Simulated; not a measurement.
# V4Ru4, r2SCAN: a self-consistent calculation at fixed positions

Program: an electronic-structure code (development build), plane waves with its own PAW datasets. The cell is strained, with displaced atoms. It was generated, and needn't be a real material.

## Input

Lengths are in Å, energies in eV and positions fractional. Keys for the starting density, mixing and convergence are left out.

```yaml
crystal:
  lattice:
    - [2.938356, -0.165596, -3.20944]
    - [-0.251465, 5.81825, 0.075085]
    - [3.066789, -0.085869, 3.330395]
  atoms:
    - { symbol: V, position: [0.043294, 0.242002, 0.494213] }
    - { symbol: V, position: [0.990585, 0.752717, 0.513384] }
    - { symbol: V, position: [0.469961, 0.246632, 0.006177] }
    - { symbol: V, position: [0.529551, 0.760138, 0.010902] }
    - { symbol: Ru, position: [0.012854, 0.013769, 0.96974] }
    - { symbol: Ru, position: [0.996382, 0.503342, 0.983386] }
    - { symbol: Ru, position: [0.492578, 0.003546, 0.503946] }
    - { symbol: Ru, position: [0.504911, 0.493044, 0.524023] }
kpoints:
  mp_grid: { grid: [4, 3, 4], shift: [0.5, 0.5, 0.5] }
magnetization:
  spin_polarized: false
scf:
  occupations: { method: fermi_dirac }
  lower_state_search: "off"
hamiltonian:
  pseudopotentials: { kind: paw }
  xc: r2scan
basis:
  ecutwfc: 500
```

## Result

- Free energy: -35232.3495 eV per cell, -4404.0437 eV per atom (its zero depends on the PAW datasets)
- Energy extrapolated to zero smearing: -35232.1837 eV per cell
- Valence electrons: 116
- k-points at the start of the run: 24
- Spin: not polarised

Electrons near each atom are the smooth valence density's integral over a sphere (radii in Å: V 1.40, Ru 1.40). The spheres may overlap, only waves up to 11 Å⁻¹ are summed, and the values aren't ionic charges.

| Atom | Electrons |
|---|---|
| V 1 | 12.49 |
| V 2 | 12.38 |
| V 3 | 12.50 |
| V 4 | 12.33 |
| Ru 5 | 15.42 |
| Ru 6 | 15.25 |
| Ru 7 | 15.33 |
| Ru 8 | 15.32 |

Long-wave Fourier components of the smooth valence density, as its integral over the cell times exp(-iG·r), in electrons:

| h k l | d, Å | Re | Im |
|---|---|---|---|
| 0 1 0 | 5.801 | 1.68 | -1.83 |
| 0 0 1 | 4.507 | -0.14 | 5.32 |
| 1 0 0 | 4.325 | -0.06 | -3.11 |
| 0 1 -1 | 3.640 | 0.46 | 0.53 |
| 1 -1 0 | 3.609 | 6.42 | -2.44 |
| 0 1 1 | 3.483 | -0.74 | -0.51 |
| 1 1 0 | 3.341 | -6.59 | -1.62 |
| 1 0 -1 | 3.267 | 6.60 | -1.20 |
| 1 0 1 | 2.993 | 5.69 | 3.79 |
| 0 2 0 | 2.901 | 4.95 | -1.47 |
| 1 -1 -1 | 2.881 | -2.20 | -0.42 |
| 1 1 -1 | 2.814 | -0.79 | -3.62 |
| 1 -1 1 | 2.757 | 0.49 | 3.04 |
| 1 1 1 | 2.571 | -2.36 | 0.61 |

This state isn't known to be the ground state.
